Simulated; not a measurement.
# Pt3Y3In3, a composed functional: a self-consistent calculation at fixed positions

Program: an electronic-structure code (development build), plane waves with its own PAW datasets. The cell is disordered. It was generated, and needn't be a real material.

## Input

Lengths are in Å, energies in eV and positions fractional. Keys for the starting density, mixing and convergence are left out.

```yaml
crystal:
  lattice:
    - [5.177611, 0.035431, -1.121114]
    - [0.375553, 5.564716, -0.411129]
    - [0.653944, -0.903717, 7.074143]
  atoms:
    - { symbol: Pt, position: [0.921875, 0.519838, 0.892145] }
    - { symbol: Pt, position: [0.353066, 0.7365, 0.723352] }
    - { symbol: "Y", position: [0.291112, 0.161189, 0.022614] }
    - { symbol: "Y", position: [0.161911, 0.71954, 0.261841] }
    - { symbol: "Y", position: [0.598036, 0.253822, 0.605191] }
    - { symbol: Pt, position: [0.80174, 0.968856, 0.893367] }
    - { symbol: In, position: [0.083799, 0.23435, 0.444685] }
    - { symbol: In, position: [0.767647, 0.35795, 0.172817] }
    - { symbol: In, position: [0.685995, 0.744038, 0.439837] }
kpoints:
  mp_grid: { grid: [4, 4, 3], shift: [0.0, 0.5, 0.5] }
magnetization:
  spin_polarized: false
scf:
  occupations: { method: fermi_dirac, width: 0.1021 }
  lower_state_search: "off"
hamiltonian:
  pseudopotentials: { kind: paw }
  xc:
    exchange: { pbe: { weight: 1.0, kappa: 1.03, mu: 0.2243 } }
    correlation: pbe
basis:
  ecutwfc: 420
```

## Result

- Free energy: -65992.3325 eV per cell, -7332.4814 eV per atom (its zero depends on the PAW datasets)
- Energy extrapolated to zero smearing: -65992.2477 eV per cell
- Valence electrons: 126
- k-points at the start of the run: 24
- Spin: not polarised

Electrons near each atom are the smooth valence density's integral over a sphere (radii in Å: Pt 1.40, Y 1.40, In 1.40). The spheres may overlap, only waves up to 11 Å⁻¹ are summed, and the values aren't ionic charges.

| Atom | Electrons |
|---|---|
| Pt 1 | 17.04 |
| Pt 2 | 16.81 |
| Y 3 | 8.99 |
| Y 4 | 8.99 |
| Y 5 | 9.02 |
| Pt 6 | 17.03 |
| In 7 | 11.72 |
| In 8 | 11.91 |
| In 9 | 11.67 |

Long-wave Fourier components of the smooth valence density, as the integral over the cell of the density times exp(-iG·r), in electrons:

| h k l | d, Å | Re | Im |
|---|---|---|---|
| 0 0 1 | 6.989 | 7.74 | 13.2 |
| 0 1 0 | 5.476 | -4.89 | 4.50 |
| 1 0 0 | 5.247 | 10.8 | 14.2 |
| 0 1 -1 | 4.755 | 13.4 | -8.25 |
| 1 0 -1 | 4.428 | 14.4 | 16.1 |
| 1 0 1 | 3.997 | 12.0 | 1.22 |
| 0 1 1 | 3.971 | -11.2 | 1.34 |
| 1 1 0 | 3.921 | -2.52 | -9.47 |
| 1 1 -1 | 3.776 | 1.44 | 7.91 |
| 1 -1 0 | 3.669 | -12.7 | 5.68 |
| 0 0 2 | 3.494 | 3.18 | 17.6 |
| 1 -1 1 | 3.316 | -19.6 | -16.5 |
| 0 1 -2 | 3.226 | 21.3 | -22.1 |
| 1 -1 -1 | 3.185 | 0.76 | -2.98 |

This state isn't known to be the ground state.
